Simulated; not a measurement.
# Te2CuNi, HSE06: a self-consistent calculation at fixed positions

Program: an electronic-structure code (development build), plane waves with its own PAW datasets. The cell is a known structure type with other elements put in, at an estimated volume. It was generated, and needn't be a real material.

## Input

Lengths are in Å, energies in eV and positions fractional. Keys for the starting density, mixing and convergence are left out.

```yaml
crystal:
  lattice:
    - [3.023134, 0.0, 0.0]
    - [0.0, 3.92426, 0.0]
    - [0.0, 0.0, 6.661553]
  atoms:
    - { symbol: Te, position: [0.5, 0.5, 0.779] }
    - { symbol: Cu, position: [0.5, 0.0, 0.539] }
    - { symbol: Ni, position: [0.0, 0.5, 0.462] }
    - { symbol: Te, position: [0.0, 0.0, 0.22] }
kpoints:
  mp_grid: { grid: [4, 3, 2], shift: [0, 0, 0] }
magnetization:
  spin_polarized: false
scf:
  occupations: { method: fermi_dirac, width: 0.045 }
hamiltonian:
  pseudopotentials: { kind: paw }
  xc: hse06
basis:
  ecutwfc: 420
```

## Result

The hybrid ran on the mesh above. Its free energy and density were then corrected to a 6×5×3 mesh, by adding the change that a PBE run showed between the two meshes.

- Free energy: -26430.6600 eV per cell, -6607.6650 eV per atom (its zero depends on the PAW datasets)
- Valence electrons: 69
- k-points at the start of the run: 12
- Spin: not polarised

Electrons near each atom are the smooth valence density's integral over a sphere (radii in Å: Te 1.40, Cu 1.40, Ni 1.38). The spheres may overlap, only waves up to 11 Å⁻¹ are summed, and the values aren't ionic charges.

| Atom | Electrons |
|---|---|
| Te 1 | 14.20 |
| Cu 2 | 18.96 |
| Ni 3 | 17.96 |
| Te 4 | 14.18 |

Long-wave Fourier components of the smooth valence density, as its integral over the cell times exp(-iG·r), in electrons:

| h k l | d, Å | Re | Im |
|---|---|---|---|
| 0 0 1 | 6.662 | -28.6 | 0.34 |
| 0 1 0 | 3.924 | 0.92 | 0.00 |
| 0 1 1 | 3.381 | -0.79 | -13.0 |
| 0 1 -1 | 3.381 | -0.79 | 13.0 |
| 0 0 2 | 3.331 | 7.27 | -0.70 |
| 1 0 0 | 3.023 | -0.94 | 0.00 |
| 1 0 1 | 2.753 | 0.91 | -23.5 |
| 1 0 -1 | 2.753 | 0.91 | 23.5 |
| 0 1 2 | 2.539 | 0.78 | -17.8 |
| 0 1 -2 | 2.539 | 0.78 | 17.8 |
| 1 1 0 | 2.395 | -10.0 | 0.00 |
| 1 -1 0 | 2.395 | -10.0 | 0.00 |
| 1 1 1 | 2.254 | 25.9 | -0.29 |
| 1 1 -1 | 2.254 | 25.9 | 0.29 |

This state isn't known to be the ground state.
